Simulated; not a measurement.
# O6B2Tl6, r2SCAN: a self-consistent calculation at fixed positions

Program: an electronic-structure code (development build), plane waves with its own PAW datasets. The cell matches entry 1511279 of the Crystallography Open Database, at 1.044 times its volume per atom.

## Input

Lengths are in Å, energies in eV and positions fractional. Keys for the starting density, mixing and convergence are left out.

```yaml
crystal:
  lattice:
    - [9.40869536, 0.0, 0.0]
    - [-4.70434768, 8.14817364, 0.0]
    - [0.0, 0.0, 3.82941509]
  atoms:
    - { symbol: O, position: [0.5695, 0.1593, 0.25] }
    - { symbol: O, position: [0.4102, 0.5695, 0.75] }
    - { symbol: O, position: [0.8407, 0.4102, 0.25] }
    - { symbol: O, position: [0.4305, 0.8407, 0.75] }
    - { symbol: O, position: [0.5898, 0.4305, 0.25] }
    - { symbol: O, position: [0.1593, 0.5898, 0.75] }
    - { symbol: B, position: [0.6667, 0.3333, 0.25] }
    - { symbol: B, position: [0.3334, 0.6667, 0.75] }
    - { symbol: Tl, position: [0.2963, 0.3551, 0.25] }
    - { symbol: Tl, position: [0.9412, 0.2963, 0.75] }
    - { symbol: Tl, position: [0.6449, 0.9412, 0.25] }
    - { symbol: Tl, position: [0.7037, 0.6449, 0.75] }
    - { symbol: Tl, position: [0.0588, 0.7037, 0.25] }
    - { symbol: Tl, position: [0.3551, 0.0588, 0.75] }
kpoints:
  mp_grid: { grid: [3, 3, 5], shift: [0.0, 0.0, 0.0] }
magnetization:
  spin_polarized: false
scf:
  occupations: { method: fermi_dirac }
  lower_state_search: "off"
hamiltonian:
  pseudopotentials: { kind: paw }
  xc: r2scan
basis:
  ecutwfc: 500
```

## Result

- Free energy: -72480.6550 eV per cell, -5177.1896 eV per atom (its zero depends on the PAW datasets)
- Energy extrapolated to zero smearing: -72480.6550 eV per cell
- Valence electrons: 120
- k-points at the start of the run: 15
- Spin: not polarised

Electrons near each atom are the smooth valence density's integral over a sphere (radii in Å: O 0.95, B 1.15, Tl 1.40). The spheres may overlap, only waves up to 11 Å⁻¹ are summed, and the values aren't ionic charges.

| Atom | Electrons |
|---|---|
| O 1 | 5.79 |
| O 2 | 5.79 |
| O 3 | 5.79 |
| O 4 | 5.79 |
| O 5 | 5.79 |
| O 6 | 5.79 |
| B 7 | 4.78 |
| B 8 | 4.78 |
| Tl 9 | 11.16 |
| Tl 10 | 11.16 |
| Tl 11 | 11.16 |
| Tl 12 | 11.16 |
| Tl 13 | 11.16 |
| Tl 14 | 11.16 |

Long-wave Fourier components of the smooth valence density, as its integral over the cell times exp(-iG·r), in electrons:

| h k l | d, Å | Re | Im |
|---|---|---|---|
| 0 1 0 | 8.148 | -15.9 | 0.00 |
| 1 0 0 | 8.148 | -15.9 | 0.00 |
| 1 -1 0 | 8.148 | -15.9 | 0.00 |
| 1 1 0 | 4.704 | -13.3 | 0.00 |
| 1 -2 0 | 4.704 | -13.3 | 0.00 |
| 2 -1 0 | 4.704 | -13.3 | 0.00 |
| 0 2 0 | 4.074 | -1.26 | 0.00 |
| 2 0 0 | 4.074 | -1.26 | 0.00 |
| 2 -2 0 | 4.074 | -1.26 | 0.00 |
| 0 1 1 | 3.466 | -11.9 | 0.00 |
| 0 1 -1 | 3.466 | 11.9 | 0.00 |
| 1 0 1 | 3.466 | 11.9 | 0.00 |
| 1 0 -1 | 3.466 | -11.9 | 0.00 |
| 1 -1 1 | 3.466 | -11.9 | 0.00 |

This state isn't known to be the ground state.
